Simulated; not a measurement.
# Cl6K2Mn, r2SCAN: a self-consistent calculation at fixed positions

Program: an electronic-structure code (development build), plane waves with its own PAW datasets. The cell is a slab in vacuum. It was generated, and needn't be a real material.

## Input

Lengths are in Å, energies in eV and positions fractional. Keys for the starting density, mixing and convergence are left out.

```yaml
crystal:
  lattice:
    - [6.952126, 0.0, 0.0]
    - [-3.24952, -5.929282, 0.0]
    - [0.0, 0.0, 20.04847436]
  atoms:
    - { symbol: Cl, position: [0.340446, 0.137204, 0.42848278] }
    - { symbol: Cl, position: [0.514618, 0.999119, 0.55380962] }
    - { symbol: Cl, position: [0.991965, 0.51221, 0.55368121] }
    - { symbol: Cl, position: [0.863856, 0.708876, 0.43383719] }
    - { symbol: Cl, position: [0.999452, 0.97249, 0.56884488] }
    - { symbol: Cl, position: [0.310038, 0.660114, 0.42397241] }
    - { symbol: K, position: [0.490982, 0.466169, 0.57602759] }
    - { symbol: K, position: [0.802102, 0.163614, 0.42969748] }
    - { symbol: Mn, position: [0.174358, 0.824852, 0.4923734] }
kpoints:
  mp_grid: { grid: [3, 3, 1], shift: [0.0, 0.5, 0.0] }
magnetization:
  spin_polarized: false
scf:
  occupations: { method: fermi_dirac }
  lower_state_search: "off"
hamiltonian:
  pseudopotentials: { kind: paw }
  xc: r2scan
efield:
  axis: 3
  dipole_correction: true
  amplitude: 0.207
basis:
  ecutwfc: 500
```

## Result

- Free energy: -13501.8877 eV per cell, -1500.2097 eV per atom (its zero depends on the PAW datasets)
- Energy extrapolated to zero smearing: -13501.6895 eV per cell
- Valence electrons: 75
- k-points at the start of the run: 5
- Spin: not polarised

Electrons near each atom are the smooth valence density's integral over a sphere (radii in Å: Cl 1.28, K 1.40, Mn 1.40). The spheres may overlap, only waves up to 11 Å⁻¹ are summed, and the values aren't ionic charges.

| Atom | Electrons |
|---|---|
| Cl 1 | 6.23 |
| Cl 2 | 6.19 |
| Cl 3 | 6.22 |
| Cl 4 | 6.23 |
| Cl 5 | 6.17 |
| Cl 6 | 6.21 |
| K 7 | 7.78 |
| K 8 | 7.80 |
| Mn 9 | 14.67 |

Long-wave Fourier components of the smooth valence density, as the integral over the cell of the density times exp(-iG·r), in electrons:

| h k l | d, Å | Re | Im |
|---|---|---|---|
| 0 0 1 | 20.049 | -68.6 | -1.98 |
| 0 0 2 | 10.024 | 51.5 | 3.21 |
| 0 0 3 | 6.683 | -28.8 | -3.34 |
| 1 0 0 | 6.097 | 5.67 | -10.5 |
| 0 1 0 | 5.929 | 7.81 | 11.8 |
| 1 -1 0 | 5.897 | -9.62 | -13.3 |
| 1 0 1 | 5.833 | -6.47 | 9.03 |
| 1 0 -1 | 5.833 | -5.21 | 11.6 |
| 0 1 1 | 5.686 | -6.98 | -13.8 |
| 0 1 -1 | 5.686 | -8.35 | -9.43 |
| 1 -1 1 | 5.657 | 10.4 | 16.6 |
| 1 -1 -1 | 5.657 | 9.19 | 9.27 |
| 1 0 2 | 5.209 | 7.27 | -7.42 |
| 1 0 -2 | 5.209 | 5.23 | -12.1 |

This state isn't known to be the ground state. Spin polarisation was switched off, and a magnetic state may lie much lower.
